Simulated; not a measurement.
# NiSi6Y2, a composed functional: a self-consistent calculation at fixed positions

Program: an electronic-structure code (development build), plane waves with its own PAW datasets. The cell is a crystal's, with a point defect. It was generated, and needn't be a real material.

## Input

Lengths are in Å, energies in eV and positions fractional. Keys for the starting density, mixing and convergence are left out.

```yaml
crystal:
  lattice:
    - [-4.072434, -0.097873, -0.035018]
    - [-0.096336, -3.961543, -0.122036]
    - [0.139677, 2.304767, 10.496925]
  atoms:
    - { symbol: Ni, position: [0.503512, 0.597708, 0.228205] }
    - { symbol: Si, position: [0.982719, 0.550986, 0.114373] }
    - { symbol: "Y", position: [0.019972, 0.169167, 0.339464] }
    - { symbol: Si, position: [0.465808, 0.040369, 0.120908] }
    - { symbol: Si, position: [0.470001, 0.309486, 0.584024] }
    - { symbol: Si, position: [0.482305, 0.74206, 0.44346] }
    - { symbol: "Y", position: [0.015487, 0.827541, 0.654482] }
    - { symbol: Si, position: [0.985656, 0.459142, 0.902777] }
    - { symbol: Si, position: [0.507084, 0.964412, 0.896619] }
kpoints:
  mp_grid: { grid: [5, 5, 2], shift: [0.5, 0.5, 0.5] }
magnetization:
  spin_polarized: false
scf:
  occupations: { method: fermi_dirac }
  lower_state_search: "off"
hamiltonian:
  pseudopotentials: { kind: paw }
  xc: { exchange: { slater: 0.69, rpbe: 0.31 }, correlation: pbe }
basis:
  ecutwfc: 420
```

## Result

- Free energy: -16927.5931 eV per cell, -1880.8437 eV per atom (its zero depends on the PAW datasets)
- Energy extrapolated to zero smearing: -16927.5442 eV per cell
- Valence electrons: 64
- k-points at the start of the run: 25
- Spin: not polarised

Electrons near each atom are the smooth valence density's integral over a sphere (radii in Å: Ni 1.38, Si 1.40, Y 1.40). The spheres may overlap, only waves up to 11 Å⁻¹ are summed, and the values aren't ionic charges.

| Atom | Electrons |
|---|---|
| Ni 1 | 18.22 |
| Si 2 | 3.50 |
| Y 3 | 8.95 |
| Si 4 | 3.51 |
| Si 5 | 3.37 |
| Si 6 | 3.55 |
| Y 7 | 8.94 |
| Si 8 | 3.18 |
| Si 9 | 3.08 |

Long-wave Fourier components of the smooth valence density, as its integral over the cell times exp(-iG·r), in electrons:

| h k l | d, Å | Re | Im |
|---|---|---|---|
| 0 0 1 | 10.420 | -4.16 | -17.6 |
| 0 0 2 | 5.210 | -16.9 | -5.45 |
| 1 0 0 | 4.069 | -5.30 | -1.81 |
| 0 1 -1 | 3.928 | -4.94 | -11.0 |
| 0 1 0 | 3.841 | -6.69 | 8.88 |
| 1 0 -1 | 3.809 | -6.00 | -13.0 |
| 1 0 1 | 3.771 | -6.01 | 15.8 |
| 0 1 -2 | 3.529 | -1.49 | -11.0 |
| 0 0 3 | 3.473 | 2.84 | 14.7 |
| 0 1 1 | 3.348 | -3.43 | 11.9 |
| 1 0 -2 | 3.230 | 7.98 | -3.81 |
| 1 0 2 | 3.183 | 7.62 | 3.84 |
| 0 1 -3 | 2.960 | 15.7 | 6.46 |
| 1 1 -1 | 2.899 | 11.5 | 8.59 |

This state isn't known to be the ground state.
